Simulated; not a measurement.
# Y2Cl6, PBE: a self-consistent calculation at fixed positions

Program: an electronic-structure code (development build), plane waves with its own PAW datasets. The cell is a known structure type with other elements put in, at an estimated volume, with no exact symmetry. It was generated, and needn't be a real material.

## Input

Lengths are in Å, energies in eV and positions fractional. Keys for the starting density, mixing and convergence are left out.

```yaml
crystal:
  lattice:
    - [6.51518008, -0.03246162, 0.0415297]
    - [-3.28570217, 5.74091517, 0.04206702]
    - [-3.23108293, 1.98713825, 5.76045647]
  atoms:
    - { symbol: "Y", position: [0.984534, 0.982444, 0.008097] }
    - { symbol: "Y", position: [0.508787, 0.50671, 0.500227] }
    - { symbol: Cl, position: [0.149038, 0.65063, 0.265145] }
    - { symbol: Cl, position: [0.381746, 0.277708, 0.257695] }
    - { symbol: Cl, position: [0.745685, 0.847687, 0.272609] }
    - { symbol: Cl, position: [0.853111, 0.332826, 0.771325] }
    - { symbol: Cl, position: [0.654943, 0.729562, 0.76595] }
    - { symbol: Cl, position: [0.256333, 0.146648, 0.738579] }
kpoints:
  mp_grid: { grid: [4, 4, 3], shift: [0.5, 0.0, 0.0] }
magnetization:
  spin_polarized: false
scf:
  occupations: { method: methfessel_paxton, width: 0.0409 }
  lower_state_search: "off"
hamiltonian:
  pseudopotentials: { kind: paw }
  xc: pbe
basis:
  ecutwfc: 420
```

## Result

- Free energy: -14190.2289 eV per cell, -1773.7786 eV per atom (its zero depends on the PAW datasets)
- Energy extrapolated to zero smearing: -14190.2289 eV per cell
- Valence electrons: 64
- k-points at the start of the run: 24
- Spin: not polarised

Electrons near each atom are the smooth valence density's integral over a sphere (radii in Å: Y 1.40, Cl 1.28). The spheres may overlap, only waves up to 11 Å⁻¹ are summed, and the values aren't ionic charges.

| Atom | Electrons |
|---|---|
| Y 1 | 9.09 |
| Y 2 | 9.33 |
| Cl 3 | 6.36 |
| Cl 4 | 6.33 |
| Cl 5 | 6.42 |
| Cl 6 | 6.36 |
| Cl 7 | 6.36 |
| Cl 8 | 6.34 |

Long-wave Fourier components of the smooth valence density, as its integral over the cell times exp(-iG·r), in electrons:

| h k l | d, Å | Re | Im |
|---|---|---|---|
| 0 0 1 | 5.759 | -0.78 | -0.39 |
| 1 -1 -1 | 5.401 | -1.13 | 0.23 |
| 0 1 0 | 5.398 | -1.25 | 1.02 |
| 1 0 0 | 5.394 | -1.06 | 2.01 |
| 0 1 1 | 4.820 | 21.6 | 0.53 |
| 1 -1 0 | 4.750 | 22.1 | -0.64 |
| 1 0 -1 | 4.675 | 21.0 | 1.00 |
| 1 0 1 | 3.465 | 7.51 | 1.68 |
| 1 -1 -2 | 3.439 | 8.04 | 1.23 |
| 0 1 -1 | 3.412 | 5.81 | -0.45 |
| 1 -2 -1 | 3.307 | -1.22 | -0.34 |
| 1 1 0 | 3.278 | 2.54 | 1.43 |
| 2 -1 -1 | 3.257 | 2.05 | -0.22 |
| 0 1 2 | 2.987 | -0.58 | -0.29 |

This state isn't known to be the ground state.
